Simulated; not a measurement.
# C8H8, a composed functional: a self-consistent calculation at fixed positions

Program: an electronic-structure code (development build), plane waves with its own PAW datasets. The cell is disordered. It was generated, and needn't be a real material.

## Input

Lengths are in Å, energies in eV and positions fractional. Keys for the starting density, mixing and convergence are left out.

```yaml
crystal:
  lattice:
    - [6.527403, -0.52138, -0.000602]
    - [-2.078301, 6.73547, -0.602931]
    - [-1.223081, 0.585922, 5.617367]
  atoms:
    - { symbol: C, position: [0.398739, 0.551513, 0.346011] }
    - { symbol: C, position: [0.944071, 0.304376, 0.166061] }
    - { symbol: C, position: [0.844998, 0.543574, 0.472827] }
    - { symbol: C, position: [0.151998, 0.664448, 0.919224] }
    - { symbol: C, position: [0.557123, 0.301249, 0.824709] }
    - { symbol: C, position: [0.157564, 0.045831, 0.055717] }
    - { symbol: C, position: [0.779631, 0.916288, 0.375969] }
    - { symbol: C, position: [0.121536, 0.316717, 0.667513] }
    - { symbol: H, position: [0.425772, 0.220255, 0.406039] }
    - { symbol: H, position: [0.80306, 0.60796, 0.047969] }
    - { symbol: H, position: [0.628028, 0.692538, 0.756132] }
    - { symbol: H, position: [0.714346, 0.182002, 0.549726] }
    - { symbol: H, position: [0.538398, 0.903008, 0.969508] }
    - { symbol: H, position: [0.177055, 0.980563, 0.488142] }
    - { symbol: H, position: [0.556301, 0.1136, 0.192713] }
    - { symbol: H, position: [0.372401, 0.785372, 0.614587] }
kpoints:
  mp_grid: { grid: [3, 3, 3], shift: [0.5, 0.5, 0.0] }
magnetization:
  spin_polarized: false
scf:
  occupations: { method: gaussian, width: 0.1992 }
  lower_state_search: "off"
hamiltonian:
  pseudopotentials: { kind: paw }
  xc: { exchange: { b88: 0.17, rpbe: 0.83 }, correlation: pbesol }
basis:
  ecutwfc: 420
```

## Result

- Free energy: -2088.5389 eV per cell, -130.5337 eV per atom (its zero depends on the PAW datasets)
- Energy extrapolated to zero smearing: -2088.4380 eV per cell
- Valence electrons: 40
- k-points at the start of the run: 14
- Spin: not polarised

Electrons near each atom are the smooth valence density's integral over a sphere (radii in Å: C 1.06, H 0.66). The spheres may overlap, only waves up to 11 Å⁻¹ are summed, and the values aren't ionic charges.

| Atom | Electrons |
|---|---|
| C 1 | 2.82 |
| C 2 | 2.82 |
| C 3 | 2.81 |
| C 4 | 2.82 |
| C 5 | 2.82 |
| C 6 | 2.81 |
| C 7 | 2.82 |
| C 8 | 2.81 |
| H 9 | 0.41 |
| H 10 | 0.41 |
| H 11 | 0.40 |
| H 12 | 0.42 |
| H 13 | 0.41 |
| H 14 | 0.42 |
| H 15 | 0.41 |
| H 16 | 0.41 |

Long-wave Fourier components of the smooth valence density, as the integral over the cell of the density times exp(-iG·r), in electrons:

| h k l | d, Å | Re | Im |
|---|---|---|---|
| 0 1 0 | 6.576 | -3.77 | -3.33 |
| 1 0 0 | 5.956 | 2.94 | -0.49 |
| 0 0 1 | 5.638 | -0.97 | -1.92 |
| 1 -1 0 | 5.519 | -0.20 | 0.91 |
| 1 0 -1 | 4.595 | -1.41 | -2.72 |
| 1 -1 -1 | 4.373 | -6.06 | -1.06 |
| 0 1 -1 | 4.292 | 1.41 | 1.27 |
| 0 1 1 | 4.269 | 3.45 | -3.00 |
| 1 1 0 | 3.785 | -0.24 | -0.96 |
| 1 0 1 | 3.729 | 3.73 | -5.04 |
| 1 -1 1 | 3.621 | -0.03 | -4.33 |
| 1 -2 0 | 3.456 | 3.35 | -0.19 |
| 1 1 -1 | 3.358 | 3.66 | -0.19 |
| 0 2 0 | 3.288 | -0.36 | -0.64 |

This state isn't known to be the ground state.
